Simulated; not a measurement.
# Ta2I4O2, a composed functional: a self-consistent calculation at fixed positions

Program: an electronic-structure code (development build), plane waves with its own PAW datasets. The cell is strained, with displaced atoms. It was generated, and needn't be a real material.

## Input

Lengths are in Å, energies in eV and positions fractional. Keys for the starting density, mixing and convergence are left out.

```yaml
crystal:
  lattice:
    - [0.038055, 3.806867, -0.020368]
    - [7.417262, -1.828044, 0.040206]
    - [1.891308, 0.05743, -7.185476]
  atoms:
    - { symbol: Ta, position: [0.960109, 0.995646, 0.7036] }
    - { symbol: Ta, position: [0.998999, 0.011762, 0.282642] }
    - { symbol: I, position: [0.175894, 0.254642, 0.934736] }
    - { symbol: I, position: [0.854506, 0.732133, 0.078656] }
    - { symbol: I, position: [0.126553, 0.302954, 0.419324] }
    - { symbol: I, position: [0.835316, 0.690519, 0.592556] }
    - { symbol: O, position: [0.475519, 0.980993, 0.712601] }
    - { symbol: O, position: [0.497898, 0.011365, 0.29454] }
kpoints:
  mp_grid: { grid: [5, 3, 3], shift: [0.0, 0.5, 0.5] }
magnetization:
  spin_polarized: false
scf:
  occupations: { method: gaussian, width: 0.1189 }
  lower_state_search: "off"
hamiltonian:
  pseudopotentials: { kind: paw }
  xc: { exchange: { rpw86: 0.36, slater: 0.64 }, correlation: lyp }
basis:
  ecutwfc: 420
```

## Result

- Free energy: -50137.0048 eV per cell, -6267.1256 eV per atom (its zero depends on the PAW datasets)
- Energy extrapolated to zero smearing: -50137.0048 eV per cell
- Valence electrons: 106
- k-points at the start of the run: 23
- Spin: not polarised

Electrons near each atom are the smooth valence density's integral over a sphere (radii in Å: Ta 1.40, I 1.40, O 0.95). The spheres may overlap, only waves up to 11 Å⁻¹ are summed, and the values aren't ionic charges.

| Atom | Electrons |
|---|---|
| Ta 1 | 11.72 |
| Ta 2 | 11.67 |
| I 3 | 15.15 |
| I 4 | 15.12 |
| I 5 | 15.23 |
| I 6 | 15.19 |
| O 7 | 5.80 |
| O 8 | 5.79 |

Long-wave Fourier components of the smooth valence density, as the integral over the cell of the density times exp(-iG·r), in electrons:

| h k l | d, Å | Re | Im |
|---|---|---|---|
| 0 1 0 | 7.198 | 21.1 | -0.51 |
| 0 0 1 | 7.193 | -7.05 | -0.37 |
| 0 1 1 | 5.877 | -4.79 | -0.05 |
| 0 1 -1 | 4.550 | 2.04 | 0.27 |
| 1 0 0 | 3.695 | 32.7 | 1.73 |
| 1 -1 0 | 3.664 | 37.0 | 0.51 |
| 0 2 1 | 3.600 | -8.84 | -0.89 |
| 0 2 0 | 3.599 | -15.6 | -2.93 |
| 0 1 2 | 3.598 | 11.6 | -2.25 |
| 0 0 2 | 3.596 | 3.07 | -2.82 |
| 1 0 1 | 3.391 | -4.25 | -5.04 |
| 1 -1 -1 | 3.338 | 2.08 | -4.79 |
| 1 -1 1 | 3.197 | 7.10 | -2.61 |
| 1 0 -1 | 3.191 | -0.13 | -0.49 |

This state isn't known to be the ground state.
